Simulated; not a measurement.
# CdK4P2Cu, PBE: a self-consistent calculation at fixed positions

Program: an electronic-structure code (development build), plane waves with its own PAW datasets. The cell is a crystal's, with a point defect. It was generated, and needn't be a real material.

## Input

Lengths are in Å, energies in eV and positions fractional. Keys for the starting density, mixing and convergence are left out.

```yaml
crystal:
  lattice:
    - [3.258929, 5.627223, -0.052847]
    - [-3.200123, 5.593271, 0.04109]
    - [-3.368454, 1.842355, 10.411243]
  atoms:
    - { symbol: Cd, position: [0.988482, 0.006773, 0.001085], spin: 0.0 }
    - { symbol: K, position: [0.382384, 0.231178, 0.172534], spin: 0.0 }
    - { symbol: K, position: [0.616561, 0.784531, 0.830731], spin: 0.0 }
    - { symbol: P, position: [0.086198, 0.824147, 0.267983], spin: 0.0 }
    - { symbol: P, position: [0.906337, 0.187819, 0.740706], spin: 0.0 }
    - { symbol: K, position: [0.209009, 0.583992, 0.616], spin: 0.0 }
    - { symbol: K, position: [0.783071, 0.416969, 0.370684], spin: 0.0 }
    - { symbol: Cu, position: [0.479061, 0.976865, 0.499906], spin: 1.0 }
kpoints:
  mp_grid: { grid: [3, 4, 2], shift: [0.5, 0.0, 0.0] }
magnetization:
  spin_polarized: true
scf:
  occupations: { method: fermi_dirac, width: 0.0899 }
hamiltonian:
  pseudopotentials: { kind: paw }
  xc: pbe
total_charge: -1
basis:
  ecutwfc: 420
```

## Result

- Free energy: -22538.5857 eV per cell, -2817.3232 eV per atom (its zero depends on the PAW datasets)
- Energy extrapolated to zero smearing: -22538.5813 eV per cell
- Valence electrons: 86
- k-points at the start of the run: 14
- Spin: collinear, with every site's spin moment under 0.01 μB

Electrons near each atom are the smooth valence density's integral over a sphere (radii in Å: Cd 1.40, K 1.40, P 1.39, Cu 1.40). The spheres may overlap, only waves up to 11 Å⁻¹ are summed, and the values aren't ionic charges.

| Atom | Electrons |
|---|---|
| Cd 1 | 18.64 |
| K 2 | 7.80 |
| K 3 | 7.80 |
| P 4 | 4.08 |
| P 5 | 4.09 |
| K 6 | 7.79 |
| K 7 | 7.80 |
| Cu 8 | 18.13 |

Long-wave Fourier components of the smooth valence density, as its integral over the cell times exp(-iG·r), in electrons:

| h k l | d, Å | Re | Im |
|---|---|---|---|
| 0 0 1 | 10.363 | -4.30 | -0.70 |
| 1 1 0 | 5.523 | 0.17 | -3.75 |
| 1 0 0 | 5.507 | -0.54 | -0.84 |
| 0 1 1 | 5.507 | -0.34 | -3.04 |
| 1 0 -1 | 5.331 | 29.7 | 4.10 |
| 1 1 1 | 5.274 | 27.9 | 4.10 |
| 0 1 0 | 5.205 | 27.9 | 1.59 |
| 0 0 2 | 5.181 | 19.6 | 0.41 |
| 0 1 2 | 4.580 | 23.6 | 3.24 |
| 1 1 -1 | 4.553 | 22.6 | 5.46 |
| 1 0 1 | 4.500 | 23.4 | 3.84 |
| 1 0 -2 | 4.225 | 18.6 | -1.67 |
| 1 1 2 | 4.161 | 18.6 | -3.38 |
| 0 1 -1 | 4.101 | 18.0 | -3.88 |

This state isn't known to be the ground state.
